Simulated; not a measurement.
# Al4O6, Hartree-Fock: a self-consistent calculation at fixed positions

Program: an electronic-structure code (development build), plane waves with its own PAW datasets. The cell matches entry 1000059 of the Crystallography Open Database, at 1.002 times its volume per atom.

## Input

Lengths are in Å, energies in eV and positions fractional. Keys for the starting density, mixing and convergence are left out.

```yaml
crystal:
  lattice:
    - [4.757897, 0.0, 0.0]
    - [-2.378949, 4.120463, 0.0]
    - [0.0, -2.746972, 4.332604]
  atoms:
    - { symbol: Al, position: [0.352, 0.704, 0.056] }
    - { symbol: Al, position: [0.148, 0.296, 0.444] }
    - { symbol: Al, position: [0.648, 0.296, 0.944] }
    - { symbol: Al, position: [0.852, 0.704, 0.556] }
    - { symbol: O, position: [0.5563, 0.5, 0.75] }
    - { symbol: O, position: [0.25, 0.8063, 0.75] }
    - { symbol: O, position: [0.9437, 0.1937, 0.75] }
    - { symbol: O, position: [0.4437, 0.5, 0.25] }
    - { symbol: O, position: [0.75, 0.1937, 0.25] }
    - { symbol: O, position: [0.0563, 0.8063, 0.25] }
kpoints:
  mp_grid: { grid: [3, 3, 3], shift: [0, 0, 0] }
magnetization:
  spin_polarized: false
scf:
  occupations: { method: fermi_dirac }
hamiltonian:
  pseudopotentials: { kind: paw }
  xc: hf
basis:
  ecutwfc: 420
```

## Result

The hybrid ran on the mesh above. Its free energy and density were then corrected to a 5×5×4 mesh, by adding the change that a PBE run showed between the two meshes.

- Free energy: -5480.8947 eV per cell, -548.0895 eV per atom (its zero depends on the PAW datasets)
- Valence electrons: 48
- k-points at the start of the run: 6
- Spin: not polarised

Electrons near each atom are the smooth valence density's integral over a sphere (radii in Å: Al 1.40, O 0.95). The spheres may overlap, only waves up to 11 Å⁻¹ are summed, and the values aren't ionic charges.

| Atom | Electrons |
|---|---|
| Al 1 | 3.85 |
| Al 2 | 3.85 |
| Al 3 | 3.85 |
| Al 4 | 3.85 |
| O 5 | 6.03 |
| O 6 | 6.03 |
| O 7 | 6.03 |
| O 8 | 6.03 |
| O 9 | 6.03 |
| O 10 | 6.03 |

Long-wave Fourier components of the smooth valence density, as its integral over the cell times exp(-iG·r), in electrons:

| h k l | d, Å | Re | Im |
|---|---|---|---|
| 1 0 -1 | 3.480 | -3.86 | 0.00 |
| 1 -1 1 | 3.480 | -3.86 | 0.00 |
| 0 1 0 | 3.480 | -3.86 | 0.00 |
| 0 1 -2 | 2.551 | 2.05 | 0.00 |
| 1 -1 -1 | 2.551 | 2.05 | 0.00 |
| 1 0 1 | 2.551 | 2.05 | 0.00 |
| 1 1 -1 | 2.379 | -10.9 | 0.00 |
| 1 -2 1 | 2.379 | -10.9 | 0.00 |
| 2 -1 0 | 2.379 | -10.9 | 0.00 |
| 0 0 2 | 2.166 | -20.9 | 0.00 |
| 2 -1 -1 | 2.085 | 16.8 | 0.00 |
| 1 1 -2 | 2.085 | -16.8 | 0.00 |
| 1 -2 2 | 2.085 | 16.8 | 0.00 |
| 2 -1 1 | 2.085 | -16.8 | 0.00 |

This state isn't known to be the ground state.
